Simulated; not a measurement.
# Cr6Sc2Al6, a composed functional: a self-consistent calculation at fixed positions

Program: an electronic-structure code (development build), plane waves with its own PAW datasets. The cell is a known structure type with other elements put in, at an estimated volume. It was generated, and needn't be a real material.

## Input

Lengths are in Å, energies in eV and positions fractional. Keys for the starting density, mixing and convergence are left out.

```yaml
crystal:
  lattice:
    - [3.556524, 0.0, 0.0]
    - [-1.778262, 3.080045, 0.0]
    - [0.0, 0.0, 17.783681]
  atoms:
    - { symbol: Cr, position: [0.3333, 0.6667, 0.25] }
    - { symbol: Cr, position: [0.6666, 0.3333, 0.75] }
    - { symbol: Cr, position: [0.3333, 0.6667, 0.5876] }
    - { symbol: Cr, position: [0.6666, 0.3333, 0.0876] }
    - { symbol: Cr, position: [0.3333, 0.6667, 0.9124] }
    - { symbol: Cr, position: [0.6667, 0.3334, 0.4124] }
    - { symbol: Sc, position: [0.0, 0.0, 0.0] }
    - { symbol: Sc, position: [0.0, 0.0, 0.5] }
    - { symbol: Al, position: [0.3333, 0.6667, 0.1293] }
    - { symbol: Al, position: [0.6666, 0.3333, 0.6293] }
    - { symbol: Al, position: [0.3333, 0.6667, 0.3707] }
    - { symbol: Al, position: [0.6667, 0.3334, 0.8707] }
    - { symbol: Al, position: [0.3333, 0.6667, 0.75] }
    - { symbol: Al, position: [0.6666, 0.3333, 0.25] }
kpoints:
  mp_grid: { grid: [6, 6, 1], shift: [0.0, 0.0, 0.0] }
magnetization:
  spin_polarized: false
scf:
  occupations: { method: fermi_dirac, width: 0.0732 }
  lower_state_search: "off"
hamiltonian:
  pseudopotentials: { kind: paw }
  xc:
    exchange: { pbe: { weight: 1.0, kappa: 1.192, mu: 0.2504 } }
    correlation: pbesol
basis:
  ecutwfc: 420
```

## Result

- Free energy: -27926.6234 eV per cell, -1994.7588 eV per atom (its zero depends on the PAW datasets)
- Energy extrapolated to zero smearing: -27926.4053 eV per cell
- Valence electrons: 124
- k-points at the start of the run: 20
- Spin: not polarised

Electrons near each atom are the smooth valence density's integral over a sphere (radii in Å: Cr 1.40, Sc 1.40, Al 1.40). The spheres may overlap, only waves up to 11 Å⁻¹ are summed, and the values aren't ionic charges.

| Atom | Electrons |
|---|---|
| Cr 1 | 14.39 |
| Cr 2 | 14.39 |
| Cr 3 | 13.91 |
| Cr 4 | 13.91 |
| Cr 5 | 13.91 |
| Cr 6 | 13.91 |
| Sc 7 | 10.07 |
| Sc 8 | 10.07 |
| Al 9 | 3.18 |
| Al 10 | 3.18 |
| Al 11 | 3.18 |
| Al 12 | 3.18 |
| Al 13 | 3.34 |
| Al 14 | 3.34 |

Long-wave Fourier components of the smooth valence density, as its integral over the cell times exp(-iG·r), in electrons:

| h k l | d, Å | Re | Im |
|---|---|---|---|
| 0 0 2 | 8.892 | 12.2 | 0.00 |
| 0 0 4 | 4.446 | 9.58 | 0.00 |
| 0 1 0 | 3.080 | -17.5 | 0.00 |
| 1 0 0 | 3.080 | -17.5 | -0.01 |
| 1 -1 0 | 3.080 | -17.5 | -0.01 |
| 0 1 1 | 3.035 | -0.08 | 0.00 |
| 0 1 -1 | 3.035 | 0.09 | 0.00 |
| 1 0 1 | 3.035 | 0.08 | 0.00 |
| 1 0 -1 | 3.035 | -0.09 | 0.00 |
| 1 -1 1 | 3.035 | -0.09 | 0.00 |
| 1 -1 -1 | 3.035 | 0.09 | 0.00 |
| 0 0 6 | 2.964 | -44.1 | 0.00 |
| 0 1 2 | 2.910 | 13.9 | 0.00 |
| 0 1 -2 | 2.910 | 13.9 | 0.01 |

This state isn't known to be the ground state.
